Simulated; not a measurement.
# CaF2KTmS2, PBE: a self-consistent calculation at fixed positions

Program: an electronic-structure code (development build), plane waves with its own PAW datasets. The cell is a stack of two films. It was generated, and needn't be a real material.

## Input

Lengths are in Å, energies in eV and positions fractional. Keys for the starting density, mixing and convergence are left out.

```yaml
crystal:
  lattice:
    - [3.924721, 0.009259, -0.00208]
    - [1.970378, 3.401479, -0.015742]
    - [-0.005682, -0.046375, 10.449824]
  atoms:
    - { symbol: Ca, position: [0.280093, 0.578672, 0.14537] }
    - { symbol: F, position: [0.55519, 0.924717, 0.215023] }
    - { symbol: F, position: [0.934186, 0.27176, 0.113378] }
    - { symbol: K, position: [0.643632, 0.989998, 0.427785] }
    - { symbol: Tm, position: [0.031863, 0.27448, 0.749684] }
    - { symbol: S, position: [0.716665, 0.951111, 0.900363] }
    - { symbol: S, position: [0.382093, 0.625078, 0.608825] }
kpoints:
  mp_grid: { grid: [5, 5, 2], shift: [0.5, 0.5, 0.5] }
magnetization:
  spin_polarized: false
scf:
  occupations: { method: fermi_dirac }
  lower_state_search: "off"
hamiltonian:
  pseudopotentials: { kind: paw }
  xc: pbe
basis:
  ecutwfc: 420
```

## Result

- Free energy: -19697.4768 eV per cell, -2813.9253 eV per atom (its zero depends on the PAW datasets)
- Energy extrapolated to zero smearing: -19697.2661 eV per cell
- Valence electrons: 68
- k-points at the start of the run: 25
- Spin: not polarised

Electrons near each atom are the smooth valence density's integral over a sphere (radii in Å: Ca 1.40, F 0.96, K 1.40, Tm 1.40, S 1.32). The spheres may overlap, only waves up to 11 Å⁻¹ are summed, and the values aren't ionic charges.

| Atom | Electrons |
|---|---|
| Ca 1 | 8.53 |
| F 2 | 6.75 |
| F 3 | 6.74 |
| K 4 | 7.97 |
| Tm 5 | 20.85 |
| S 6 | 5.28 |
| S 7 | 5.45 |

Long-wave Fourier components of the smooth valence density, as its integral over the cell times exp(-iG·r), in electrons:

| h k l | d, Å | Re | Im |
|---|---|---|---|
| 0 0 1 | 10.450 | 5.10 | 6.70 |
| 0 0 2 | 5.225 | -19.8 | -11.7 |
| 0 0 3 | 3.483 | -13.4 | -19.1 |
| 1 1 0 | 3.405 | -8.27 | -10.5 |
| 0 1 0 | 3.397 | 2.88 | -13.1 |
| 1 0 0 | 3.391 | 8.52 | 0.41 |
| 1 1 -1 | 3.243 | -13.1 | -1.48 |
| 0 1 -1 | 3.239 | -19.1 | 1.65 |
| 1 1 1 | 3.233 | 16.9 | -4.35 |
| 1 0 1 | 3.229 | 9.91 | 17.2 |
| 1 0 -1 | 3.223 | 2.89 | -19.7 |
| 0 1 1 | 3.222 | 11.9 | -8.17 |
| 1 1 -2 | 2.860 | 14.1 | 24.6 |
| 0 1 -2 | 2.859 | 3.46 | 1.14 |

This state isn't known to be the ground state.
